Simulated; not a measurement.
# Rh2MnSn, PBE: a self-consistent calculation at fixed positions

Program: an electronic-structure code (development build), plane waves with its own PAW datasets. The cell matches entry 1522970 of the Crystallography Open Database, at 0.983 times its volume per atom.

## Input

Lengths are in Å, energies in eV and positions fractional. Keys for the starting density, mixing and convergence are left out.

```yaml
crystal:
  lattice:
    - [0.0, 3.108259, 3.108259]
    - [3.108259, 0.0, 3.108259]
    - [3.108259, 3.108259, 0.0]
  atoms:
    - { symbol: Rh, position: [0.25, 0.25, 0.25] }
    - { symbol: Rh, position: [0.75, 0.75, 0.75] }
    - { symbol: Mn, position: [0.0, 0.0, 0.0] }
    - { symbol: Sn, position: [0.5, 0.5, 0.5] }
kpoints:
  mp_grid: { grid: [5, 5, 5], shift: [0.0, 0.0, 0.0] }
magnetization:
  spin_polarized: false
scf:
  occupations: { method: fermi_dirac }
  lower_state_search: "off"
hamiltonian:
  pseudopotentials: { kind: paw }
  xc: pbe
basis:
  ecutwfc: 420
```

## Result

- Free energy: -22728.6155 eV per cell, -5682.1539 eV per atom (its zero depends on the PAW datasets)
- Energy extrapolated to zero smearing: -22728.4293 eV per cell
- Valence electrons: 63
- k-points at the start of the run: 10
- Spin: not polarised

Electrons near each atom are the smooth valence density's integral over a sphere (radii in Å: Rh 1.40, Mn 1.40, Sn 1.40). The spheres may overlap, only waves up to 11 Å⁻¹ are summed, and the values aren't ionic charges.

| Atom | Electrons |
|---|---|
| Rh 1 | 16.37 |
| Rh 2 | 16.37 |
| Mn 3 | 14.49 |
| Sn 4 | 12.55 |

Long-wave Fourier components of the smooth valence density, as its integral over the cell times exp(-iG·r), in electrons:

| h k l | d, Å | Re | Im |
|---|---|---|---|
| 0 0 1 | 3.589 | 2.13 | 0.00 |
| 0 1 0 | 3.589 | 2.13 | 0.00 |
| 1 0 0 | 3.589 | 2.13 | 0.00 |
| 1 1 1 | 3.589 | 2.13 | 0.00 |
| 0 1 1 | 3.108 | -3.07 | 0.00 |
| 1 0 1 | 3.108 | -3.07 | 0.00 |
| 1 1 0 | 3.108 | -3.07 | 0.00 |
| 1 2 1 | 2.198 | 29.3 | 0.00 |
| 2 1 1 | 2.198 | 29.3 | 0.00 |
| 0 1 -1 | 2.198 | 29.3 | 0.00 |
| 1 0 -1 | 2.198 | 29.3 | 0.00 |
| 1 1 2 | 2.198 | 29.3 | 0.00 |
| 1 -1 0 | 2.198 | 29.3 | 0.00 |
| 0 1 2 | 1.874 | 2.21 | 0.00 |

This state isn't known to be the ground state.
